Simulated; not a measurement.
# Ga12Co4, PBE: a self-consistent calculation at fixed positions

Program: an electronic-structure code (development build), plane waves with its own PAW datasets. The cell is a crystal's, with a point defect. It was generated, and needn't be a real material.

## Input

Lengths are in Å, energies in eV and positions fractional. Keys for the starting density, mixing and convergence are left out.

```yaml
crystal:
  lattice:
    - [5.935897, 0.02432, 0.029218]
    - [0.02432, 6.014019, -0.03654]
    - [0.030146, -0.037701, 6.241537]
  atoms:
    - { symbol: Ga, position: [0.155749, 0.154443, 0.24994] }
    - { symbol: Co, position: [0.337072, 0.662344, 0.753573] }
    - { symbol: Ga, position: [0.862687, 0.847549, 0.276394] }
    - { symbol: Ga, position: [0.645073, 0.33946, 0.769856] }
    - { symbol: Ga, position: [0.663689, 0.339855, 0.241573] }
    - { symbol: Ga, position: [0.845385, 0.840219, 0.727635] }
    - { symbol: Ga, position: [0.338672, 0.648606, 0.221869] }
    - { symbol: Ga, position: [0.156787, 0.171709, 0.742361] }
    - { symbol: Ga, position: [0.994958, 0.497645, 0.991625] }
    - { symbol: Ga, position: [0.015244, 0.489316, 0.489454] }
    - { symbol: Ga, position: [0.49513, 0.003299, 0.49095] }
    - { symbol: Ga, position: [0.496712, 0.011264, 0.991924] }
    - { symbol: Co, position: [0.339422, 0.337736, 0.997305] }
    - { symbol: Co, position: [0.149299, 0.849818, 0.500081] }
    - { symbol: Ga, position: [0.662712, 0.661327, 0.003508] }
    - { symbol: Co, position: [0.834155, 0.161058, 0.515709] }
kpoints:
  mp_grid: { grid: [3, 3, 3], shift: [0.0, 0.0, 0.0] }
magnetization:
  spin_polarized: false
scf:
  occupations: { method: fermi_dirac }
  lower_state_search: "off"
hamiltonian:
  pseudopotentials: { kind: paw }
  xc: pbe
basis:
  ecutwfc: 420
```

## Result

- Free energy: -65897.7378 eV per cell, -4118.6086 eV per atom (its zero depends on the PAW datasets)
- Energy extrapolated to zero smearing: -65897.6246 eV per cell
- Valence electrons: 224
- k-points at the start of the run: 14
- Spin: not polarised

Electrons near each atom are the smooth valence density's integral over a sphere (radii in Å: Ga 1.40, Co 1.39). The spheres may overlap, only waves up to 11 Å⁻¹ are summed, and the values aren't ionic charges.

| Atom | Electrons |
|---|---|
| Ga 1 | 12.46 |
| Co 2 | 16.70 |
| Ga 3 | 12.45 |
| Ga 4 | 12.49 |
| Ga 5 | 12.37 |
| Ga 6 | 12.38 |
| Ga 7 | 12.34 |
| Ga 8 | 12.48 |
| Ga 9 | 12.56 |
| Ga 10 | 12.42 |
| Ga 11 | 12.42 |
| Ga 12 | 12.52 |
| Co 13 | 17.74 |
| Co 14 | 17.53 |
| Ga 15 | 13.01 |
| Co 16 | 17.59 |

Long-wave Fourier components of the smooth valence density, as its integral over the cell times exp(-iG·r), in electrons:

| h k l | d, Å | Re | Im |
|---|---|---|---|
| 0 0 1 | 6.241 | -3.61 | 5.56 |
| 0 1 0 | 6.013 | 0.60 | -3.62 |
| 1 0 0 | 5.936 | 2.32 | -8.81 |
| 0 1 -1 | 4.357 | -32.0 | -3.08 |
| 1 0 1 | 4.322 | -31.1 | -8.49 |
| 0 1 1 | 4.304 | -36.1 | -6.85 |
| 1 0 -1 | 4.280 | -36.4 | -1.78 |
| 1 1 0 | 4.242 | 6.10 | 6.85 |
| 1 -1 0 | 4.207 | -4.83 | 1.71 |
| 1 -1 1 | 3.514 | 23.7 | -3.02 |
| 1 1 -1 | 3.511 | -31.9 | -2.31 |
| 1 1 1 | 3.506 | -33.7 | 3.58 |
| 1 -1 -1 | 3.464 | 34.3 | 0.99 |
| 0 0 2 | 3.120 | 8.83 | -0.08 |

This state isn't known to be the ground state.
